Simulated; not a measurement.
# KCd4P3, PBE0: a self-consistent calculation at fixed positions

Program: an electronic-structure code (development build), plane waves with its own PAW datasets. The cell is strained, with displaced atoms. It was generated, and needn't be a real material.

## Input

Lengths are in Å, energies in eV and positions fractional. Keys for the starting density, mixing and convergence are left out.

```yaml
crystal:
  lattice:
    - [4.218406, 0.016631, -0.00018]
    - [-2.0948, 3.823637, -0.054833]
    - [-2.104889, 1.097194, 11.874022]
  atoms:
    - { symbol: K, position: [0.4699, 0.454856, 0.516701] }
    - { symbol: Cd, position: [0.10018, 0.919507, 0.287007] }
    - { symbol: Cd, position: [0.907139, 0.111546, 0.714244] }
    - { symbol: Cd, position: [0.248444, 0.672223, 0.890768] }
    - { symbol: Cd, position: [0.6487, 0.310383, 0.095005] }
    - { symbol: P, position: [0.244192, 0.739842, 0.687971] }
    - { symbol: P, position: [0.766107, 0.173667, 0.33077] }
    - { symbol: P, position: [0.020794, 0.984335, 0.012233] }
kpoints:
  mp_grid: { grid: [3, 3, 1], shift: [0, 0, 0] }
magnetization:
  spin_polarized: false
scf:
  occupations: { method: fermi_dirac }
hamiltonian:
  pseudopotentials: { kind: paw }
  xc: pbe0
basis:
  ecutwfc: 420
```

## Result

The hybrid ran on the mesh above. Its free energy and density were then corrected to a 5×5×2 mesh, by adding the change that a PBE run showed between the two meshes.

- Free energy: -36838.8823 eV per cell, -4604.8603 eV per atom (its zero depends on the PAW datasets)
- Valence electrons: 104
- k-points at the start of the run: 5
- Spin: not polarised

Electrons near each atom are the smooth valence density's integral over a sphere (radii in Å: K 1.40, Cd 1.40, P 1.39). The spheres may overlap, only waves up to 11 Å⁻¹ are summed, and the values aren't ionic charges.

| Atom | Electrons |
|---|---|
| K 1 | 7.88 |
| Cd 2 | 18.88 |
| Cd 3 | 18.86 |
| Cd 4 | 18.72 |
| Cd 5 | 18.71 |
| P 6 | 4.71 |
| P 7 | 4.60 |
| P 8 | 4.46 |

Long-wave Fourier components of the smooth valence density, as its integral over the cell times exp(-iG·r), in electrons:

| h k l | d, Å | Re | Im |
|---|---|---|---|
| 0 0 1 | 11.889 | 14.3 | 2.11 |
| 0 0 2 | 5.944 | -15.6 | -0.31 |
| 0 0 3 | 3.963 | 11.7 | -1.39 |
| 0 1 0 | 3.821 | 10.3 | -4.26 |
| 0 1 1 | 3.723 | -12.1 | -3.77 |
| 1 0 0 | 3.682 | 13.1 | -5.03 |
| 1 -1 -1 | 3.659 | 17.1 | 0.02 |
| 1 0 -1 | 3.640 | -9.15 | -5.56 |
| 1 -1 0 | 3.617 | -7.07 | -4.69 |
| 0 1 -1 | 3.557 | -4.09 | 6.02 |
| 1 0 1 | 3.406 | -0.86 | 3.58 |
| 1 -1 -2 | 3.388 | 3.13 | 0.29 |
| 0 1 2 | 3.335 | -56.7 | -1.22 |
| 1 0 -2 | 3.308 | -55.6 | -8.01 |

This state isn't known to be the ground state.
